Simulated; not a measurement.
# Fe6Si2, LDA: a self-consistent calculation at fixed positions

Program: an electronic-structure code (development build), plane waves with its own PAW datasets. The cell is strained, with displaced atoms. It was generated, and needn't be a real material.

## Input

Lengths are in Å, energies in eV and positions fractional. Keys for the starting density, mixing and convergence are left out.

```yaml
crystal:
  lattice:
    - [-2.969502, 5.520493, 2.863739]
    - [2.793197, -0.013466, 2.714366]
    - [2.893442, 2.779072, -0.11371]
  atoms:
    - { symbol: Fe, position: [0.256811, 0.758427, 0.482036] }
    - { symbol: Fe, position: [0.753688, 0.274956, 0.490263] }
    - { symbol: Fe, position: [0.121969, 0.406093, 0.236166] }
    - { symbol: Fe, position: [0.617319, 0.885384, 0.254319] }
    - { symbol: Fe, position: [0.374822, 0.146357, 0.728332] }
    - { symbol: Fe, position: [0.887703, 0.617483, 0.739234] }
    - { symbol: Si, position: [0.998832, 0.982433, 0.015664] }
    - { symbol: Si, position: [0.502972, 0.485046, 0.014239] }
kpoints:
  mp_grid: { grid: [3, 5, 5], shift: [0.5, 0.0, 0.5] }
magnetization:
  spin_polarized: false
scf:
  occupations: { method: fermi_dirac, width: 0.0108 }
  lower_state_search: "off"
hamiltonian:
  pseudopotentials: { kind: paw }
  xc: lda
basis:
  ecutwfc: 420
```

## Result

- Free energy: -27737.7579 eV per cell, -3467.2197 eV per atom (its zero depends on the PAW datasets)
- Energy extrapolated to zero smearing: -27737.7528 eV per cell
- Valence electrons: 104
- k-points at the start of the run: 38
- Spin: not polarised

Electrons near each atom are the smooth valence density's integral over a sphere (radii in Å: Fe 1.40, Si 1.40). The spheres may overlap, only waves up to 11 Å⁻¹ are summed, and the values aren't ionic charges.

| Atom | Electrons |
|---|---|
| Fe 1 | 16.19 |
| Fe 2 | 16.12 |
| Fe 3 | 16.23 |
| Fe 4 | 16.22 |
| Fe 5 | 16.19 |
| Fe 6 | 16.21 |
| Si 7 | 3.90 |
| Si 8 | 3.84 |

Long-wave Fourier components of the smooth valence density, as its integral over the cell times exp(-iG·r), in electrons:

| h k l | d, Å | Re | Im |
|---|---|---|---|
| 1 0 0 | 6.614 | 0.24 | -1.11 |
| 1 0 1 | 3.395 | 1.62 | 0.69 |
| 0 1 1 | 3.392 | 3.10 | -0.82 |
| 0 0 1 | 3.348 | -23.1 | -2.50 |
| 0 1 0 | 3.340 | -3.87 | -0.08 |
| 2 0 0 | 3.307 | -17.8 | 1.47 |
| 1 -1 0 | 3.197 | -24.9 | -2.16 |
| 1 1 1 | 3.176 | -19.1 | 1.17 |
| 1 -1 -1 | 2.883 | -20.2 | -1.21 |
| 1 1 0 | 2.804 | -20.3 | 1.13 |
| 2 0 1 | 2.773 | -19.9 | -2.40 |
| 1 0 -1 | 2.698 | 1.76 | -1.24 |
| 2 -1 0 | 2.567 | -1.76 | -1.94 |
| 2 1 1 | 2.523 | -1.01 | -0.78 |

This state isn't known to be the ground state.
